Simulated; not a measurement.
# AlGd, HSE06: a self-consistent calculation at fixed positions

Program: an electronic-structure code (development build), plane waves with its own PAW datasets. The cell is a known structure type with other elements put in, at an estimated volume. It was generated, and needn't be a real material.

## Input

Lengths are in Å, energies in eV and positions fractional. Keys for the starting density, mixing and convergence are left out.

```yaml
crystal:
  lattice:
    - [3.66228101, 0.0, 0.0]
    - [0.0, 3.66228101, 0.0]
    - [0.0, 0.0, 3.66228101]
  atoms:
    - { symbol: Al, position: [0.0, 0.0, 0.0] }
    - { symbol: Gd, position: [0.5, 0.5, 0.5], spin: 7.0 }
kpoints:
  mp_grid: { grid: [3, 3, 3], shift: [0, 0, 0] }
magnetization:
  spin_polarized: true
scf:
  occupations: { method: fermi_dirac }
hamiltonian:
  pseudopotentials: { kind: paw }
  xc: hse06
basis:
  ecutwfc: 420
```

## Result

The hybrid ran on the mesh above. Its free energy and density were then corrected to a 5×5×5 mesh, by adding the change that a PBE run showed between the two meshes.

- Free energy: -9873.5732 eV per cell, -4936.7866 eV per atom (its zero depends on the PAW datasets)
- Valence electrons: 21
- k-points at the start of the run: 4
- Spin: collinear
- Total spin moment of the cell: about 7.4 μB

Electrons near each atom are the smooth valence density's integral over a sphere (radii in Å: Al 1.40, Gd 1.40). The spheres may overlap, only waves up to 11 Å⁻¹ are summed, and the values aren't ionic charges. The spin moments are the program's own, from other spheres that don't overlap.

| Atom | Electrons | Spin moment, μB |
|---|---|---|
| Al 1 | 1.97 | -0.03 |
| Gd 2 | 15.67 | 7.21 |

Long-wave Fourier components of the smooth valence density, as its integral over the cell times exp(-iG·r), in electrons:

| h k l | d, Å | Re | Im |
|---|---|---|---|
| 0 0 1 | 3.662 | -11.0 | 0.00 |
| 0 1 0 | 3.662 | -11.0 | 0.00 |
| 1 0 0 | 3.662 | -11.0 | 0.00 |
| 0 1 1 | 2.590 | 9.12 | 0.00 |
| 0 1 -1 | 2.590 | 9.12 | 0.00 |
| 1 0 1 | 2.590 | 9.12 | 0.00 |
| 1 0 -1 | 2.590 | 9.12 | 0.00 |
| 1 1 0 | 2.590 | 9.12 | 0.00 |
| 1 -1 0 | 2.590 | 9.12 | 0.00 |
| 1 1 1 | 2.114 | -7.27 | 0.00 |
| 1 1 -1 | 2.114 | -7.27 | 0.00 |
| 1 -1 1 | 2.114 | -7.27 | 0.00 |
| 1 -1 -1 | 2.114 | -7.27 | 0.00 |
| 0 0 2 | 1.831 | 5.54 | 0.00 |

This state isn't known to be the ground state.
